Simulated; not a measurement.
# YBr2Al2, r2SCAN: a self-consistent calculation at fixed positions

Program: an electronic-structure code (development build), plane waves with its own PAW datasets. The cell is a known structure type with other elements put in, then strained and with its atoms displaced. It was generated, and needn't be a real material.

## Input

Lengths are in Å, energies in eV and positions fractional. Keys for the starting density, mixing and convergence are left out.

```yaml
crystal:
  lattice:
    - [4.713145, -0.005288, -0.014142]
    - [-2.361152, 3.855563, 0.009422]
    - [-0.02253, 0.004325, 7.151447]
  atoms:
    - { symbol: "Y", position: [0.006936, 0.969912, 0.992154] }
    - { symbol: Br, position: [0.351501, 0.679338, 0.278339] }
    - { symbol: Br, position: [0.661715, 0.376408, 0.732447] }
    - { symbol: Al, position: [0.281897, 0.652019, 0.613978] }
    - { symbol: Al, position: [0.636011, 0.346419, 0.344398] }
kpoints:
  mp_grid: { grid: [5, 5, 3], shift: [0.5, 0.5, 0.5] }
magnetization:
  spin_polarized: false
scf:
  occupations: { method: fermi_dirac, width: 0.1461 }
  lower_state_search: "off"
hamiltonian:
  pseudopotentials: { kind: paw }
  xc: r2scan
basis:
  ecutwfc: 500
```

## Result

- Free energy: -10523.7701 eV per cell, -2104.7540 eV per atom (its zero depends on the PAW datasets)
- Energy extrapolated to zero smearing: -10523.6393 eV per cell
- Valence electrons: 31
- k-points at the start of the run: 38
- Spin: not polarised

Electrons near each atom are the smooth valence density's integral over a sphere (radii in Å: Y 1.40, Br 1.40, Al 1.40). The spheres may overlap, only waves up to 11 Å⁻¹ are summed, and the values aren't ionic charges.

| Atom | Electrons |
|---|---|
| Y 1 | 8.71 |
| Br 2 | 6.26 |
| Br 3 | 6.18 |
| Al 4 | 1.96 |
| Al 5 | 1.97 |

Long-wave Fourier components of the smooth valence density, as its integral over the cell times exp(-iG·r), in electrons:

| h k l | d, Å | Re | Im |
|---|---|---|---|
| 0 0 1 | 7.151 | 4.63 | 0.15 |
| 1 -1 0 | 4.025 | 2.59 | -2.39 |
| 1 0 0 | 4.016 | 1.07 | -0.33 |
| 0 1 0 | 3.853 | 0.54 | 2.02 |
| 0 0 2 | 3.576 | -1.11 | 1.03 |
| 1 -1 -1 | 3.516 | 1.22 | -2.56 |
| 1 0 -1 | 3.509 | 11.7 | -0.66 |
| 1 -1 1 | 3.499 | 12.3 | -0.67 |
| 1 0 1 | 3.495 | 2.22 | 1.05 |
| 0 1 1 | 3.394 | 11.1 | 0.12 |
| 0 1 -1 | 3.390 | 2.33 | 1.37 |
| 1 -1 -2 | 2.681 | 6.60 | -0.93 |
| 1 0 -2 | 2.677 | 6.30 | -0.64 |
| 1 -1 2 | 2.665 | 5.11 | -0.38 |

This state isn't known to be the ground state.
